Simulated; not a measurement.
# Nb3Ag, r2SCAN: a self-consistent calculation at fixed positions

Program: an electronic-structure code (development build), plane waves with its own PAW datasets. The cell is a known structure type with other elements put in, at an estimated volume. It was generated, and needn't be a real material.

## Input

Lengths are in Å, energies in eV and positions fractional. Keys for the starting density, mixing and convergence are left out.

```yaml
crystal:
  lattice:
    - [4.2583774, 0.0, 0.0]
    - [0.0, 4.2583774, 0.0]
    - [0.0, 0.0, 4.01733715]
  atoms:
    - { symbol: Nb, position: [0.0, 0.5, 0.5] }
    - { symbol: Nb, position: [0.5, 0.0, 0.5] }
    - { symbol: Ag, position: [0.0, 0.0, 0.0] }
    - { symbol: Nb, position: [0.5, 0.5, 0.0] }
kpoints:
  mp_grid: { grid: [4, 4, 5], shift: [0.0, 0.0, 0.5] }
magnetization:
  spin_polarized: false
scf:
  occupations: { method: fermi_dirac }
  lower_state_search: "off"
hamiltonian:
  pseudopotentials: { kind: paw }
  xc: r2scan
basis:
  ecutwfc: 500
```

## Result

- Free energy: -21293.8342 eV per cell, -5323.4586 eV per atom (its zero depends on the PAW datasets)
- Energy extrapolated to zero smearing: -21293.7606 eV per cell
- Valence electrons: 58
- k-points at the start of the run: 18
- Spin: not polarised

Electrons near each atom are the smooth valence density's integral over a sphere (radii in Å: Nb 1.40, Ag 1.40). The spheres may overlap, only waves up to 11 Å⁻¹ are summed, and the values aren't ionic charges.

| Atom | Electrons |
|---|---|
| Nb 1 | 11.32 |
| Nb 2 | 11.32 |
| Ag 3 | 18.38 |
| Nb 4 | 11.36 |

Long-wave Fourier components of the smooth valence density, as its integral over the cell times exp(-iG·r), in electrons:

| h k l | d, Å | Re | Im |
|---|---|---|---|
| 0 1 0 | 4.258 | 6.13 | 0.00 |
| 1 0 0 | 4.258 | 6.13 | 0.00 |
| 0 0 1 | 4.017 | 6.16 | 0.00 |
| 1 1 0 | 3.011 | 5.90 | 0.00 |
| 1 -1 0 | 3.011 | 5.90 | 0.00 |
| 0 1 1 | 2.922 | 5.86 | 0.00 |
| 0 1 -1 | 2.922 | 5.86 | 0.00 |
| 1 0 1 | 2.922 | 5.86 | 0.00 |
| 1 0 -1 | 2.922 | 5.86 | 0.00 |
| 1 1 1 | 2.409 | 25.5 | 0.00 |
| 1 1 -1 | 2.409 | 25.5 | 0.00 |
| 1 -1 1 | 2.409 | 25.5 | 0.00 |
| 1 -1 -1 | 2.409 | 25.5 | 0.00 |
| 0 2 0 | 2.129 | 21.4 | 0.00 |

This state isn't known to be the ground state.
